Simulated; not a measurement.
# Ti2Pb2O6, r2SCAN: a self-consistent calculation at fixed positions

Program: an electronic-structure code (development build), plane waves with its own PAW datasets. The cell matches entry 1525905 of the Crystallography Open Database, at 1.000 times its volume per atom.

## Input

Lengths are in Å, energies in eV and positions fractional. Keys for the starting density, mixing and convergence are left out.

```yaml
crystal:
  lattice:
    - [3.90045854, 0.0, 0.0]
    - [0.0, 3.90045854, 0.0]
    - [0.0, 0.0, 8.30233946]
  atoms:
    - { symbol: Ti, position: [0.0, 0.0, 0.01685] }
    - { symbol: Ti, position: [0.0, 0.0, 0.51685] }
    - { symbol: Pb, position: [0.5, 0.5, 0.25] }
    - { symbol: Pb, position: [0.5, 0.5, 0.75] }
    - { symbol: O, position: [0.0, 0.0, 0.3044] }
    - { symbol: O, position: [0.0, 0.0, 0.8044] }
    - { symbol: O, position: [0.5, 0.0, 0.05615] }
    - { symbol: O, position: [0.5, 0.0, 0.55615] }
    - { symbol: O, position: [0.0, 0.5, 0.05615] }
    - { symbol: O, position: [0.0, 0.5, 0.55615] }
kpoints:
  mp_grid: { grid: [5, 5, 2], shift: [0.0, 0.0, 0.5] }
magnetization:
  spin_polarized: true
scf:
  occupations: { method: fermi_dirac }
hamiltonian:
  pseudopotentials: { kind: paw }
  xc: r2scan
basis:
  ecutwfc: 500
```

## Result

- Free energy: -32271.7776 eV per cell, -3227.1778 eV per atom (its zero depends on the PAW datasets)
- Energy extrapolated to zero smearing: -32271.7776 eV per cell
- Valence electrons: 88
- k-points at the start of the run: 6
- Spin: collinear, with every site's spin moment under 0.01 μB

Electrons near each atom are the smooth valence density's integral over a sphere (radii in Å: Ti 1.40, Pb 1.40, O 0.95). The spheres may overlap, only waves up to 11 Å⁻¹ are summed, and the values aren't ionic charges.

| Atom | Electrons |
|---|---|
| Ti 1 | 12.01 |
| Ti 2 | 12.01 |
| Pb 3 | 11.82 |
| Pb 4 | 11.82 |
| O 5 | 5.74 |
| O 6 | 5.74 |
| O 7 | 5.75 |
| O 8 | 5.75 |
| O 9 | 5.75 |
| O 10 | 5.75 |

Long-wave Fourier components of the smooth valence density, as its integral over the cell times exp(-iG·r), in electrons:

| h k l | d, Å | Re | Im |
|---|---|---|---|
| 0 0 2 | 4.151 | 5.72 | -10.5 |
| 0 1 0 | 3.901 | 8.65 | 0.00 |
| 1 0 0 | 3.901 | 8.65 | 0.00 |
| 0 1 2 | 2.842 | 20.7 | 2.61 |
| 0 1 -2 | 2.842 | 20.7 | -2.61 |
| 1 0 2 | 2.842 | 20.7 | 2.61 |
| 1 0 -2 | 2.842 | 20.7 | -2.61 |
| 1 1 0 | 2.758 | 18.4 | 0.00 |
| 1 -1 0 | 2.758 | 18.4 | 0.00 |
| 1 1 2 | 2.297 | -16.4 | 11.7 |
| 1 1 -2 | 2.297 | -16.4 | -11.7 |
| 1 -1 2 | 2.297 | -16.4 | 11.7 |
| 1 -1 -2 | 2.297 | -16.4 | -11.7 |
| 0 0 4 | 2.076 | 21.5 | -23.2 |

This state isn't known to be the ground state.
